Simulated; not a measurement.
# MgSi, a composed functional: a self-consistent calculation at fixed positions

Program: an electronic-structure code (development build), plane waves with its own PAW datasets. The cell is a known structure type with other elements put in, then strained and with its atoms displaced. It was generated, and needn't be a real material.

## Input

Lengths are in Å, energies in eV and positions fractional. Keys for the starting density, mixing and convergence are left out.

```yaml
crystal:
  lattice:
    - [3.318793, -0.051617, -0.01884]
    - [-0.051617, 3.136198, 0.0105]
    - [-0.01884, 0.0105, 3.26568]
  atoms:
    - { symbol: Mg, position: [0.014767, 0.026812, 0.993735] }
    - { symbol: Si, position: [0.518292, 0.512406, 0.476604] }
kpoints:
  mp_grid: { grid: [5, 6, 6], shift: [0.5, 0.0, 0.5] }
magnetization:
  spin_polarized: false
scf:
  occupations: { method: fermi_dirac }
  lower_state_search: "off"
hamiltonian:
  pseudopotentials: { kind: paw }
  xc: { exchange: r2scan, correlation: pbe }
basis:
  ecutwfc: 500
```

## Result

- Free energy: -2564.9555 eV per cell, -1282.4777 eV per atom (its zero depends on the PAW datasets)
- Energy extrapolated to zero smearing: -2564.9424 eV per cell
- Valence electrons: 14
- k-points at the start of the run: 90
- Spin: not polarised

Electrons near each atom are the smooth valence density's integral over a sphere (radii in Å: Mg 1.40, Si 1.40). The spheres may overlap, only waves up to 11 Å⁻¹ are summed, and the values aren't ionic charges.

| Atom | Electrons |
|---|---|
| Mg 1 | 9.04 |
| Si 2 | 3.20 |

Long-wave Fourier components of the smooth valence density, as its integral over the cell times exp(-iG·r), in electrons:

| h k l | d, Å | Re | Im |
|---|---|---|---|
| 1 0 0 | 3.317 | 5.97 | -0.52 |
| 0 0 1 | 3.265 | 6.00 | 0.08 |
| 0 1 0 | 3.135 | 5.87 | -1.12 |
| 1 0 -1 | 2.340 | 6.50 | -0.90 |
| 1 -1 0 | 2.316 | 6.50 | 0.46 |
| 1 0 1 | 2.314 | 6.47 | -0.33 |
| 0 1 1 | 2.269 | 6.33 | -0.78 |
| 0 1 -1 | 2.254 | 6.20 | -1.31 |
| 1 1 0 | 2.243 | 6.07 | -1.61 |
| 1 -1 -1 | 1.900 | 5.68 | 0.18 |
| 1 -1 1 | 1.878 | 5.63 | 0.65 |
| 1 1 -1 | 1.852 | 5.38 | -1.68 |
| 1 1 1 | 1.846 | 5.50 | -1.21 |
| 2 0 0 | 1.659 | 4.79 | -0.89 |

This state isn't known to be the ground state.
